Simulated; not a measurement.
# Rb4O6Pb4, PBE: a self-consistent calculation at fixed positions

Program: an electronic-structure code (development build), plane waves with its own PAW datasets. The cell is disordered. It was generated, and needn't be a real material.

## Input

Lengths are in Å, energies in eV and positions fractional. Keys for the starting density, mixing and convergence are left out.

```yaml
crystal:
  lattice:
    - [6.736044, -1.483882, -0.936065]
    - [-1.411004, 7.125554, 0.233014]
    - [-0.025883, 0.32757, 7.341353]
  atoms:
    - { symbol: Rb, position: [0.882521, 0.972232, 0.101888] }
    - { symbol: Rb, position: [0.379191, 0.075438, 0.896244] }
    - { symbol: Rb, position: [0.731222, 0.594546, 0.500726] }
    - { symbol: Rb, position: [0.010482, 0.251877, 0.543087] }
    - { symbol: O, position: [0.453787, 0.278106, 0.269047] }
    - { symbol: O, position: [0.777353, 0.596826, 0.909845] }
    - { symbol: O, position: [0.300359, 0.43624, 0.285926] }
    - { symbol: O, position: [0.806918, 0.264124, 0.842958] }
    - { symbol: O, position: [0.947934, 0.899262, 0.754045] }
    - { symbol: O, position: [0.627013, 0.425644, 0.091616] }
    - { symbol: Pb, position: [0.214641, 0.937887, 0.464038] }
    - { symbol: Pb, position: [0.992976, 0.544238, 0.173915] }
    - { symbol: Pb, position: [0.378495, 0.684195, 0.69411] }
    - { symbol: Pb, position: [0.425958, 0.790392, 0.257652] }
kpoints:
  mp_grid: { grid: [3, 3, 3], shift: [0.5, 0.5, 0.5] }
magnetization:
  spin_polarized: false
scf:
  occupations: { method: fermi_dirac }
  lower_state_search: "off"
hamiltonian:
  pseudopotentials: { kind: paw }
  xc: pbe
basis:
  ecutwfc: 420
```

## Result

- Free energy: -64082.9004 eV per cell, -4577.3500 eV per atom (its zero depends on the PAW datasets)
- Energy extrapolated to zero smearing: -64082.7004 eV per cell
- Valence electrons: 128
- k-points at the start of the run: 14
- Spin: not polarised

Electrons near each atom are the smooth valence density's integral over a sphere (radii in Å: Rb 1.40, O 0.95, Pb 1.40). The spheres may overlap, only waves up to 11 Å⁻¹ are summed, and the values aren't ionic charges.

| Atom | Electrons |
|---|---|
| Rb 1 | 7.50 |
| Rb 2 | 7.52 |
| Rb 3 | 7.52 |
| Rb 4 | 7.52 |
| O 5 | 5.30 |
| O 6 | 5.31 |
| O 7 | 5.40 |
| O 8 | 5.33 |
| O 9 | 5.36 |
| O 10 | 5.35 |
| Pb 11 | 12.13 |
| Pb 12 | 12.00 |
| Pb 13 | 11.97 |
| Pb 14 | 12.14 |

Long-wave Fourier components of the smooth valence density, as its integral over the cell times exp(-iG·r), in electrons:

| h k l | d, Å | Re | Im |
|---|---|---|---|
| 0 0 1 | 7.267 | -2.82 | -12.8 |
| 0 1 0 | 6.656 | -6.40 | 15.6 |
| 1 0 0 | 6.324 | -0.91 | -7.99 |
| 1 -1 0 | 5.894 | -5.59 | -8.18 |
| 1 0 -1 | 5.104 | 8.28 | 14.9 |
| 0 1 1 | 4.956 | -4.87 | 3.27 |
| 1 -1 -1 | 4.916 | -0.56 | -10.3 |
| 0 1 -1 | 4.862 | -4.58 | -16.7 |
| 1 0 1 | 4.495 | -7.87 | 23.5 |
| 1 -1 1 | 4.300 | -6.54 | -2.84 |
| 1 1 0 | 3.882 | 10.0 | -18.9 |
| 0 0 2 | 3.634 | -12.4 | -2.63 |
| 1 -2 0 | 3.587 | 9.66 | 1.52 |
| 1 1 -1 | 3.524 | -14.2 | 3.31 |

This state isn't known to be the ground state.
